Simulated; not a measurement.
# Ga2CdS4, r2SCAN: a self-consistent calculation at fixed positions

Program: an electronic-structure code (development build), plane waves with its own PAW datasets. The cell is strained, with displaced atoms. It was generated, and needn't be a real material.

## Input

Lengths are in Å, energies in eV and positions fractional. Keys for the starting density, mixing and convergence are left out.

```yaml
crystal:
  lattice:
    - [-0.038002, 5.687926, -0.039554]
    - [5.674193, -0.038002, -0.02796]
    - [2.843353, 2.860692, -5.218647]
  atoms:
    - { symbol: Ga, position: [0.494919, 0.538474, 0.973286] }
    - { symbol: Ga, position: [0.771806, 0.258939, 0.491691] }
    - { symbol: Cd, position: [0.994944, 0.030612, 0.977541] }
    - { symbol: S, position: [0.434768, 0.440845, 0.695294] }
    - { symbol: S, position: [0.605956, 0.170575, 0.207608] }
    - { symbol: S, position: [0.847468, 0.821729, 0.715968] }
    - { symbol: S, position: [0.119539, 0.614221, 0.299099] }
kpoints:
  mp_grid: { grid: [4, 4, 4], shift: [0.0, 0.5, 0.5] }
magnetization:
  spin_polarized: false
scf:
  occupations: { method: fermi_dirac, width: 0.0925 }
  lower_state_search: "off"
hamiltonian:
  pseudopotentials: { kind: paw }
  xc: r2scan
basis:
  ecutwfc: 500
```

## Result

- Free energy: -19476.1888 eV per cell, -2782.3127 eV per atom (its zero depends on the PAW datasets)
- Energy extrapolated to zero smearing: -19476.1888 eV per cell
- Valence electrons: 70
- k-points at the start of the run: 32
- Spin: not polarised

Electrons near each atom are the smooth valence density's integral over a sphere (radii in Å: Ga 1.40, Cd 1.40, S 1.32). The spheres may overlap, only waves up to 11 Å⁻¹ are summed, and the values aren't ionic charges.

| Atom | Electrons |
|---|---|
| Ga 1 | 12.51 |
| Ga 2 | 11.98 |
| Cd 3 | 18.59 |
| S 4 | 5.34 |
| S 5 | 5.33 |
| S 6 | 5.49 |
| S 7 | 5.28 |

Long-wave Fourier components of the smooth valence density, as the integral over the cell of the density times exp(-iG·r), in electrons:

| h k l | d, Å | Re | Im |
|---|---|---|---|
| 0 0 1 | 5.184 | 14.1 | 3.67 |
| 1 0 1 | 5.016 | 1.74 | -9.75 |
| 0 1 1 | 4.998 | 5.14 | 7.73 |
| 1 0 0 | 4.957 | 5.55 | 12.6 |
| 0 1 0 | 4.957 | 1.81 | -10.1 |
| 1 -1 0 | 4.044 | 15.2 | 5.23 |
| 1 1 1 | 3.990 | 16.9 | -0.56 |
| 1 -1 1 | 3.193 | 28.7 | 19.4 |
| 1 1 2 | 3.188 | 34.1 | -7.97 |
| 1 -1 -1 | 3.184 | 31.6 | -10.4 |
| 1 1 0 | 3.136 | 32.4 | 4.19 |
| 1 0 2 | 2.972 | 7.39 | 11.7 |
| 0 1 2 | 2.965 | 4.43 | -10.0 |
| 0 1 -1 | 2.939 | 8.67 | 7.18 |

This state isn't known to be the ground state.
